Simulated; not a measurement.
# SnMn3N, PBE with spin-orbit coupling: a self-consistent calculation at fixed positions

Program: an electronic-structure code (development build), plane waves with its own PAW datasets. The cell is strained, with displaced atoms. It was generated, and needn't be a real material.

## Input

Lengths are in Å, energies in eV and positions fractional. Keys for the starting density, mixing and convergence are left out.

```yaml
crystal:
  lattice:
    - [4.022922, 0.038752, -0.00917]
    - [0.038752, 4.031422, -0.021269]
    - [-0.00917, -0.021269, 4.03018]
  atoms:
    - { symbol: Sn, position: [0.011626, 0.018819, 0.004876] }
    - { symbol: Mn, position: [0.012613, 0.503073, 0.49083] }
    - { symbol: Mn, position: [0.491565, 0.993072, 0.508481] }
    - { symbol: Mn, position: [0.502246, 0.498077, 0.000773] }
    - { symbol: "N", position: [0.494674, 0.493613, 0.492496] }
kpoints:
  mp_grid: { grid: [5, 5, 5], shift: [0.0, 0.5, 0.5] }
magnetization:
  noncollinear: true
  spin_orbit: true
scf:
  occupations: { method: fermi_dirac, width: 0.1158 }
hamiltonian:
  pseudopotentials: { kind: paw_fr }
  xc: pbe
basis:
  ecutwfc: 420
```

## Result

- Free energy: -18107.1881 eV per cell, -3621.4376 eV per atom (its zero depends on the PAW datasets)
- Energy extrapolated to zero smearing: -18107.0046 eV per cell
- Valence electrons: 64
- k-points at the start of the run: 63
- Spin: spinor wavefunctions, with every site's spin moment under 0.01 μB

Electrons near each atom are the smooth valence density's integral over a sphere (radii in Å: Sn 1.40, Mn 1.40, N 1.02). The spheres may overlap, only waves up to 11 Å⁻¹ are summed, and the values aren't ionic charges.

| Atom | Electrons |
|---|---|
| Sn 1 | 12.37 |
| Mn 2 | 14.82 |
| Mn 3 | 14.78 |
| Mn 4 | 14.79 |
| N 5 | 5.00 |

Long-wave Fourier components of the smooth valence density, as its integral over the cell times exp(-iG·r), in electrons:

| h k l | d, Å | Re | Im |
|---|---|---|---|
| 0 1 0 | 4.031 | -6.01 | -0.73 |
| 0 0 1 | 4.030 | -5.90 | -0.61 |
| 1 0 0 | 4.022 | -5.98 | -2.32 |
| 1 1 0 | 2.875 | 0.80 | -1.25 |
| 0 1 -1 | 2.865 | 0.83 | -2.66 |
| 1 0 -1 | 2.853 | 0.86 | 2.20 |
| 1 0 1 | 2.841 | 0.77 | -0.13 |
| 0 1 1 | 2.835 | 0.70 | -0.45 |
| 1 -1 0 | 2.820 | 0.80 | 0.58 |
| 1 1 -1 | 2.352 | 29.6 | -1.12 |
| 1 1 1 | 2.329 | 29.4 | -1.74 |
| 1 -1 1 | 2.315 | 29.4 | -0.69 |
| 1 -1 -1 | 2.306 | 29.2 | -0.04 |
| 0 2 0 | 2.015 | 29.8 | -0.51 |

A later search on this cell and these settings reached a state 197 meV per atom lower, so the state above isn't the ground state.
